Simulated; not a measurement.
# Ti2As2Te2, a composed functional: a self-consistent calculation at fixed positions

Program: an electronic-structure code (development build), plane waves with its own PAW datasets. The cell is strained, with displaced atoms. It was generated, and needn't be a real material.

## Input

Lengths are in Å, energies in eV and positions fractional. Keys for the starting density, mixing and convergence are left out.

```yaml
crystal:
  lattice:
    - [-0.023931, 5.464574, -0.026641]
    - [3.583462, -0.016289, -0.020683]
    - [1.816796, 2.756609, -6.395838]
  atoms:
    - { symbol: Ti, position: [0.105474, 0.643715, 0.746973], spin: 1.0 }
    - { symbol: Ti, position: [0.896975, 0.344808, 0.23249], spin: 1.0 }
    - { symbol: As, position: [0.286495, 0.013378, 0.008907] }
    - { symbol: As, position: [0.698011, 0.013368, 0.029513] }
    - { symbol: Te, position: [0.291952, 0.35908, 0.435175] }
    - { symbol: Te, position: [0.725824, 0.774441, 0.562839] }
kpoints:
  mp_grid: { grid: [2, 3, 2], shift: [0, 0, 0] }
magnetization:
  spin_polarized: true
scf:
  occupations: { method: fermi_dirac }
hamiltonian:
  pseudopotentials: { kind: paw }
  xc: { preset: r2scan0, exx: 0.232 }
basis:
  ecutwfc: 500
```

## Result

The hybrid ran on the mesh above. Its free energy and density were then corrected to a 4×5×3 mesh, by adding the change that an r2SCAN run showed between the two meshes.

- Free energy: -28726.2536 eV per cell, -4787.7089 eV per atom (its zero depends on the PAW datasets)
- Valence electrons: 86
- k-points at the start of the run: 8
- Spin: collinear, with every site's spin moment under 0.01 μB

Electrons near each atom are the smooth valence density's integral over a sphere (radii in Å: Ti 1.40, As 1.40, Te 1.40). The spheres may overlap, only waves up to 11 Å⁻¹ are summed, and the values aren't ionic charges.

| Atom | Electrons |
|---|---|
| Ti 1 | 10.71 |
| Ti 2 | 10.82 |
| As 3 | 14.18 |
| As 4 | 14.20 |
| Te 5 | 14.25 |
| Te 6 | 14.25 |

Long-wave Fourier components of the smooth valence density, as its integral over the cell times exp(-iG·r), in electrons:

| h k l | d, Å | Re | Im |
|---|---|---|---|
| 0 0 1 | 6.372 | 2.06 | -3.36 |
| 1 0 1 | 5.040 | 2.18 | 1.32 |
| 1 0 0 | 5.004 | 3.12 | -0.16 |
| 0 1 1 | 3.460 | 5.53 | -4.67 |
| 0 1 0 | 3.439 | 7.34 | 0.01 |
| 1 0 2 | 3.370 | -3.03 | -1.34 |
| 1 0 -1 | 3.337 | -4.29 | -1.24 |
| 0 0 2 | 3.186 | 19.0 | -6.73 |
| 1 -1 0 | 3.009 | -1.67 | 6.62 |
| 1 1 1 | 2.984 | -1.72 | -9.18 |
| 0 1 2 | 2.755 | 32.6 | -8.27 |
| 2 0 1 | 2.732 | 13.3 | -0.75 |
| 1 -1 -1 | 2.725 | -25.5 | -6.77 |
| 0 1 -1 | 2.723 | 38.7 | -4.02 |

This state isn't known to be the ground state.
